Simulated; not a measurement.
# Fe2P2, PBE +U: a self-consistent calculation at fixed positions

Program: an electronic-structure code (development build), plane waves with its own PAW datasets. The cell is a known structure type with other elements put in, at an estimated volume. It was generated, and needn't be a real material.

## Input

Lengths are in Å, energies in eV and positions fractional. Keys for the starting density, mixing and convergence are left out.

```yaml
crystal:
  lattice:
    - [5.16821367, 2.58410684, 2.58410684]
    - [2.58410684, 5.16821367, 2.58410684]
    - [2.58410684, 2.58410684, 5.16821367]
  atoms:
    - { symbol: Fe, position: [0.0, 0.0, 0.0], spin: 4.0 }
    - { symbol: Fe, position: [0.5, 0.5, 0.5], spin: 4.0 }
    - { symbol: P, position: [0.25, 0.25, 0.25] }
    - { symbol: P, position: [0.75, 0.75, 0.75] }
kpoints:
  mp_grid: { grid: [6, 6, 6], shift: [0.5, 0.5, 0.5] }
magnetization:
  spin_polarized: true
scf:
  occupations: { method: fermi_dirac }
hamiltonian:
  pseudopotentials: { kind: paw }
  xc: pbe
  hubbard:
    sites: [{ species: Fe, l: d, u_eff: 6.74 }]
    projectors: all-electron-ortho-atomic
basis:
  ecutwfc: 420
```

## Result

- Free energy: -10466.3302 eV per cell, -2616.5826 eV per atom (its zero depends on the PAW datasets)
- Energy extrapolated to zero smearing: -10466.3070 eV per cell
- Valence electrons: 42
- k-points at the start of the run: 108 (the crystal's symmetry wasn't imposed)
- Spin: collinear
- Total spin moment of the cell: about 6.3 μB

Electrons near each atom are the smooth valence density's integral over a sphere (radii in Å: Fe 1.40, P 1.39). The spheres may overlap, only waves up to 11 Å⁻¹ are summed, and the values aren't ionic charges. The spin moments are the program's own, from other spheres that don't overlap.

| Atom | Electrons | Spin moment, μB |
|---|---|---|
| Fe 1 | 15.13 | 3.47 |
| Fe 2 | 15.13 | 3.47 |
| P 3 | 4.50 | -0.34 |
| P 4 | 4.50 | -0.34 |

Long-wave Fourier components of the smooth valence density, as its integral over the cell times exp(-iG·r), in electrons:

| h k l | d, Å | Re | Im |
|---|---|---|---|
| 0 0 1 | 3.117 | -0.07 | 0.00 |
| 1 0 0 | 3.117 | 0.07 | 0.00 |
| 2 2 2 | 2.984 | 19.0 | 0.00 |
| 1 0 1 | 2.984 | 19.0 | 0.00 |
| 1 1 0 | 2.984 | 19.0 | 0.00 |
| 0 1 1 | 2.984 | 19.0 | 0.00 |
| 2 1 1 | 2.584 | 23.0 | 0.00 |
| 1 1 2 | 2.584 | 23.0 | 0.00 |
| 1 2 1 | 2.584 | 22.8 | 0.00 |
| 2 2 1 | 2.371 | 0.03 | 0.00 |
| 1 2 2 | 2.371 | -0.03 | 0.00 |
| 2 2 3 | 1.989 | -0.23 | 0.00 |
| 3 2 2 | 1.989 | 0.23 | 0.00 |
| 3 2 3 | 1.827 | 15.6 | 0.00 |

This state isn't known to be the ground state.
